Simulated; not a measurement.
# O8Bi4Li4, r2SCAN: a self-consistent calculation at fixed positions

Program: an electronic-structure code (development build), plane waves with its own PAW datasets. The cell is disordered. It was generated, and needn't be a real material.

## Input

Lengths are in Å, energies in eV and positions fractional. Keys for the starting density, mixing and convergence are left out.

```yaml
crystal:
  lattice:
    - [5.841348, 1.11914, -0.106202]
    - [-1.241715, 7.882741, -0.704949]
    - [-0.850256, -0.161932, 5.587551]
  atoms:
    - { symbol: O, position: [0.810463, 0.615564, 0.161322] }
    - { symbol: O, position: [0.427191, 0.226898, 0.205925] }
    - { symbol: O, position: [0.833299, 0.832369, 0.040137] }
    - { symbol: O, position: [0.77972, 0.62278, 0.812164] }
    - { symbol: O, position: [0.435307, 0.111056, 0.890894] }
    - { symbol: O, position: [0.072459, 0.384405, 0.225179] }
    - { symbol: O, position: [0.269815, 0.824119, 0.39162] }
    - { symbol: O, position: [0.392289, 0.603995, 0.464878] }
    - { symbol: Bi, position: [0.196838, 0.62066, 0.028784] }
    - { symbol: Bi, position: [0.289821, 0.344899, 0.640532] }
    - { symbol: Bi, position: [0.051232, 0.077847, 0.259833] }
    - { symbol: Bi, position: [0.737691, 0.409757, 0.447917] }
    - { symbol: Li, position: [0.971071, 0.840831, 0.66002] }
    - { symbol: Li, position: [0.473097, 0.823175, 0.785256] }
    - { symbol: Li, position: [0.751618, 0.293753, 0.932244] }
    - { symbol: Li, position: [0.599802, 0.967366, 0.335765] }
kpoints:
  mp_grid: { grid: [3, 3, 3], shift: [0.5, 0.0, 0.5] }
magnetization:
  spin_polarized: false
scf:
  occupations: { method: cold, width: 0.2172 }
  lower_state_search: "off"
hamiltonian:
  pseudopotentials: { kind: paw }
  xc: r2scan
basis:
  ecutwfc: 500
```

## Result

- Free energy: -54995.5553 eV per cell, -3437.2222 eV per atom (its zero depends on the PAW datasets)
- Energy extrapolated to zero smearing: -54995.5520 eV per cell
- Valence electrons: 120
- k-points at the start of the run: 14
- Spin: not polarised

Electrons near each atom are the smooth valence density's integral over a sphere (radii in Å: O 0.95, Bi 1.40, Li 1.40). The spheres may overlap, only waves up to 11 Å⁻¹ are summed, and the values aren't ionic charges.

| Atom | Electrons |
|---|---|
| O 1 | 5.37 |
| O 2 | 5.39 |
| O 3 | 5.42 |
| O 4 | 5.43 |
| O 5 | 5.40 |
| O 6 | 5.52 |
| O 7 | 5.47 |
| O 8 | 5.46 |
| Bi 9 | 12.50 |
| Bi 10 | 12.73 |
| Bi 11 | 12.69 |
| Bi 12 | 12.65 |
| Li 13 | 2.37 |
| Li 14 | 2.53 |
| Li 15 | 2.50 |
| Li 16 | 2.41 |

Long-wave Fourier components of the smooth valence density, as the integral over the cell of the density times exp(-iG·r), in electrons:

| h k l | d, Å | Re | Im |
|---|---|---|---|
| 0 1 0 | 7.976 | -18.9 | -4.52 |
| 1 0 0 | 5.860 | 5.34 | -11.9 |
| 0 0 1 | 5.550 | -0.46 | -18.5 |
| 1 1 0 | 4.766 | -3.69 | 2.32 |
| 0 1 -1 | 4.754 | 9.38 | 18.7 |
| 1 -1 0 | 4.680 | 6.47 | -8.91 |
| 1 0 -1 | 4.418 | 9.08 | 16.4 |
| 0 1 1 | 4.380 | 3.44 | 6.41 |
| 1 1 -1 | 4.010 | -5.16 | 27.0 |
| 0 2 0 | 3.988 | -2.23 | -2.50 |
| 1 -1 -1 | 3.734 | -5.78 | -3.81 |
| 1 0 1 | 3.728 | 7.45 | -11.1 |
| 1 -1 1 | 3.439 | -3.16 | 0.80 |
| 0 2 -1 | 3.381 | 1.24 | -16.3 |

This state isn't known to be the ground state.
